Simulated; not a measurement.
# Cu2Te4Ga2, PBE: a self-consistent calculation at fixed positions

Program: an electronic-structure code (development build), plane waves with its own PAW datasets. The cell is strained, with displaced atoms. It was generated, and needn't be a real material.

## Input

Lengths are in Å, energies in eV and positions fractional. Keys for the starting density, mixing and convergence are left out.

```yaml
crystal:
  lattice:
    - [-0.021105, 5.772423, 0.072755]
    - [6.088655, -0.021105, -0.037751]
    - [3.07128, 2.803377, -5.863099]
  atoms:
    - { symbol: Cu, position: [0.003039, 0.994042, 0.005117] }
    - { symbol: Cu, position: [0.752205, 0.243121, 0.498766] }
    - { symbol: Te, position: [0.368797, 0.36618, 0.762558] }
    - { symbol: Te, position: [0.629467, 0.113549, 0.249211] }
    - { symbol: Te, position: [0.884569, 0.885023, 0.738325] }
    - { symbol: Te, position: [0.132248, 0.63212, 0.250652] }
    - { symbol: Ga, position: [0.50304, 0.498711, 0.997015] }
    - { symbol: Ga, position: [0.248879, 0.748031, 0.499025] }
kpoints:
  mp_grid: { grid: [4, 4, 3], shift: [0.0, 0.0, 0.5] }
magnetization:
  spin_polarized: false
scf:
  occupations: { method: fermi_dirac }
  lower_state_search: "off"
hamiltonian:
  pseudopotentials: { kind: paw }
  xc: pbe
basis:
  ecutwfc: 420
```

## Result

- Free energy: -48737.8601 eV per cell, -6092.2325 eV per atom (its zero depends on the PAW datasets)
- Energy extrapolated to zero smearing: -48737.8595 eV per cell
- Valence electrons: 128
- k-points at the start of the run: 26
- Spin: not polarised

Electrons near each atom are the smooth valence density's integral over a sphere (radii in Å: Cu 1.40, Te 1.40, Ga 1.40). The spheres may overlap, only waves up to 11 Å⁻¹ are summed, and the values aren't ionic charges.

| Atom | Electrons |
|---|---|
| Cu 1 | 18.69 |
| Cu 2 | 18.60 |
| Te 3 | 14.31 |
| Te 4 | 14.32 |
| Te 5 | 14.30 |
| Te 6 | 14.32 |
| Ga 7 | 12.17 |
| Ga 8 | 12.27 |

Long-wave Fourier components of the smooth valence density, as the integral over the cell of the density times exp(-iG·r), in electrons:

| h k l | d, Å | Re | Im |
|---|---|---|---|
| 0 0 1 | 5.879 | 0.07 | -0.64 |
| 0 1 1 | 5.434 | 6.25 | 4.33 |
| 0 1 0 | 5.379 | 8.82 | -5.48 |
| 1 0 0 | 5.232 | 7.09 | 4.84 |
| 1 0 1 | 5.130 | 5.03 | -7.14 |
| 1 -1 0 | 4.203 | 0.04 | 0.81 |
| 1 1 1 | 4.174 | -0.05 | -1.15 |
| 1 -1 -1 | 3.463 | 49.2 | -43.9 |
| 1 1 0 | 3.419 | 50.9 | 42.3 |
| 1 1 2 | 3.388 | 49.0 | -40.8 |
| 1 -1 1 | 3.377 | 51.0 | 39.0 |
| 0 1 2 | 3.314 | 6.78 | -8.89 |
| 1 0 -1 | 3.280 | 3.63 | -6.99 |
| 0 1 -1 | 3.277 | 2.49 | 5.69 |

This state isn't known to be the ground state.
